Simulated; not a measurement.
# La4Sn2Zn10, PBE: a self-consistent calculation at fixed positions

Program: an electronic-structure code (development build), plane waves with its own PAW datasets. The cell matches entry 4335662 of the Crystallography Open Database, at 1.001 times its volume per atom.

## Input

Lengths are in Å, energies in eV and positions fractional. Keys for the starting density, mixing and convergence are left out.

```yaml
crystal:
  lattice:
    - [4.551667, 0.0, 0.0]
    - [2.275834, -8.378096, 0.0]
    - [0.0, 0.0, -9.135941]
  atoms:
    - { symbol: La, position: [0.79365, 0.4127, 0.75] }
    - { symbol: La, position: [0.20635, 0.5873, 0.25] }
    - { symbol: La, position: [0.0, 0.0, 0.0] }
    - { symbol: La, position: [0.0, 0.0, 0.5] }
    - { symbol: Sn, position: [0.44323, 0.11354, 0.75] }
    - { symbol: Sn, position: [0.55677, 0.88646, 0.25] }
    - { symbol: Zn, position: [0.18519, 0.62962, 0.89132] }
    - { symbol: Zn, position: [0.81481, 0.37038, 0.39132] }
    - { symbol: Zn, position: [0.81481, 0.37038, 0.10868] }
    - { symbol: Zn, position: [0.18519, 0.62962, 0.60868] }
    - { symbol: Zn, position: [0.3441, 0.3118, 0.98482] }
    - { symbol: Zn, position: [0.6559, 0.6882, 0.48482] }
    - { symbol: Zn, position: [0.6559, 0.6882, 0.01518] }
    - { symbol: Zn, position: [0.3441, 0.3118, 0.51518] }
    - { symbol: Zn, position: [0.60207, 0.79586, 0.75] }
    - { symbol: Zn, position: [0.39793, 0.20414, 0.25] }
kpoints:
  mp_grid: { grid: [4, 2, 2], shift: [0.5, 0.5, 0.0] }
magnetization:
  spin_polarized: false
scf:
  occupations: { method: fermi_dirac }
  lower_state_search: "off"
hamiltonian:
  pseudopotentials: { kind: paw }
  xc: pbe
basis:
  ecutwfc: 420
```

## Result

- Free energy: -70246.5844 eV per cell, -4390.4115 eV per atom (its zero depends on the PAW datasets)
- Energy extrapolated to zero smearing: -70246.4402 eV per cell
- Valence electrons: 192
- k-points at the start of the run: 8
- Spin: not polarised

Electrons near each atom are the smooth valence density's integral over a sphere (radii in Å: La 1.40, Sn 1.40, Zn 1.40). The spheres may overlap, only waves up to 11 Å⁻¹ are summed, and the values aren't ionic charges.

| Atom | Electrons |
|---|---|
| La 1 | 8.25 |
| La 2 | 8.25 |
| La 3 | 8.14 |
| La 4 | 8.14 |
| Sn 5 | 12.43 |
| Sn 6 | 12.43 |
| Zn 7 | 11.32 |
| Zn 8 | 11.32 |
| Zn 9 | 11.32 |
| Zn 10 | 11.32 |
| Zn 11 | 11.35 |
| Zn 12 | 11.35 |
| Zn 13 | 11.35 |
| Zn 14 | 11.35 |
| Zn 15 | 11.23 |
| Zn 16 | 11.23 |

Long-wave Fourier components of the smooth valence density, as its integral over the cell times exp(-iG·r), in electrons:

| h k l | d, Å | Re | Im |
|---|---|---|---|
| 0 1 0 | 8.378 | -19.7 | 0.00 |
| 0 1 1 | 6.175 | -12.4 | 0.00 |
| 0 1 -1 | 6.175 | 12.4 | 0.00 |
| 0 0 2 | 4.568 | 6.02 | 0.00 |
| 1 0 0 | 4.393 | -25.7 | 0.00 |
| 1 1 0 | 4.393 | -25.7 | 0.00 |
| 0 2 0 | 4.189 | -25.7 | 0.00 |
| 0 1 2 | 4.011 | -18.5 | 0.00 |
| 0 1 -2 | 4.011 | -18.5 | 0.00 |
| 1 0 1 | 3.959 | 9.56 | 0.00 |
| 1 0 -1 | 3.959 | -9.56 | 0.00 |
| 1 1 1 | 3.959 | -9.56 | 0.00 |
| 1 1 -1 | 3.959 | 9.56 | 0.00 |
| 0 2 1 | 3.808 | 20.5 | 0.00 |

This state isn't known to be the ground state.
